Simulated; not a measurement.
# Cl2HgSe4, PBEsol: a self-consistent calculation at fixed positions

Program: an electronic-structure code (development build), plane waves with its own PAW datasets. The cell is a known structure type with other elements put in, then strained and with its atoms displaced. It was generated, and needn't be a real material.

## Input

Lengths are in Å, energies in eV and positions fractional. Keys for the starting density, mixing and convergence are left out.

```yaml
crystal:
  lattice:
    - [0.022471, 5.980396, 0.015641]
    - [5.999759, 0.022471, -0.004604]
    - [3.015447, 2.986719, -5.629169]
  atoms:
    - { symbol: Cl, position: [0.74495, 0.261161, 0.4812] }
    - { symbol: Hg, position: [0.97846, 0.017643, 0.985225] }
    - { symbol: Se, position: [0.399189, 0.420796, 0.729169] }
    - { symbol: Se, position: [0.592076, 0.118958, 0.276004] }
    - { symbol: Se, position: [0.839859, 0.842496, 0.726745] }
    - { symbol: Se, position: [0.173946, 0.570554, 0.271109] }
    - { symbol: Cl, position: [0.486166, 0.485837, 0.003203] }
kpoints:
  mp_grid: { grid: [4, 4, 3], shift: [0.0, 0.0, 0.0] }
magnetization:
  spin_polarized: false
scf:
  occupations: { method: tetrahedron }
  lower_state_search: "off"
hamiltonian:
  pseudopotentials: { kind: paw }
  xc: pbesol
basis:
  ecutwfc: 420
```

## Result

- Free energy: -37480.7960 eV per cell, -5354.3994 eV per atom (its zero depends on the PAW datasets)
- Valence electrons: 98
- k-points at the start of the run: 26
- Spin: not polarised

Electrons near each atom are the smooth valence density's integral over a sphere (radii in Å: Cl 1.28, Hg 1.40, Se 1.40). The spheres may overlap, only waves up to 11 Å⁻¹ are summed, and the values aren't ionic charges.

| Atom | Electrons |
|---|---|
| Cl 1 | 6.13 |
| Hg 2 | 18.45 |
| Se 3 | 14.78 |
| Se 4 | 14.81 |
| Se 5 | 14.77 |
| Se 6 | 14.82 |
| Cl 7 | 6.25 |

Long-wave Fourier components of the smooth valence density, as its integral over the cell times exp(-iG·r), in electrons:

| h k l | d, Å | Re | Im |
|---|---|---|---|
| 0 0 1 | 5.635 | 9.07 | 0.89 |
| 0 1 1 | 5.299 | 3.39 | 2.56 |
| 1 0 0 | 5.294 | 2.18 | 6.02 |
| 0 1 0 | 5.292 | 4.11 | -6.24 |
| 1 0 1 | 5.271 | 5.13 | -0.77 |
| 1 1 1 | 4.252 | 17.7 | -1.11 |
| 1 -1 0 | 4.220 | 17.6 | 10.9 |
| 1 1 0 | 3.398 | 18.4 | 44.9 |
| 1 1 2 | 3.389 | 23.1 | -39.0 |
| 1 -1 -1 | 3.385 | 17.8 | -42.1 |
| 1 -1 1 | 3.370 | 23.7 | 47.6 |
| 1 0 -1 | 3.188 | 17.0 | -4.66 |
| 0 1 2 | 3.186 | 18.3 | -3.17 |
| 0 1 -1 | 3.182 | 17.1 | 2.05 |

This state isn't known to be the ground state.
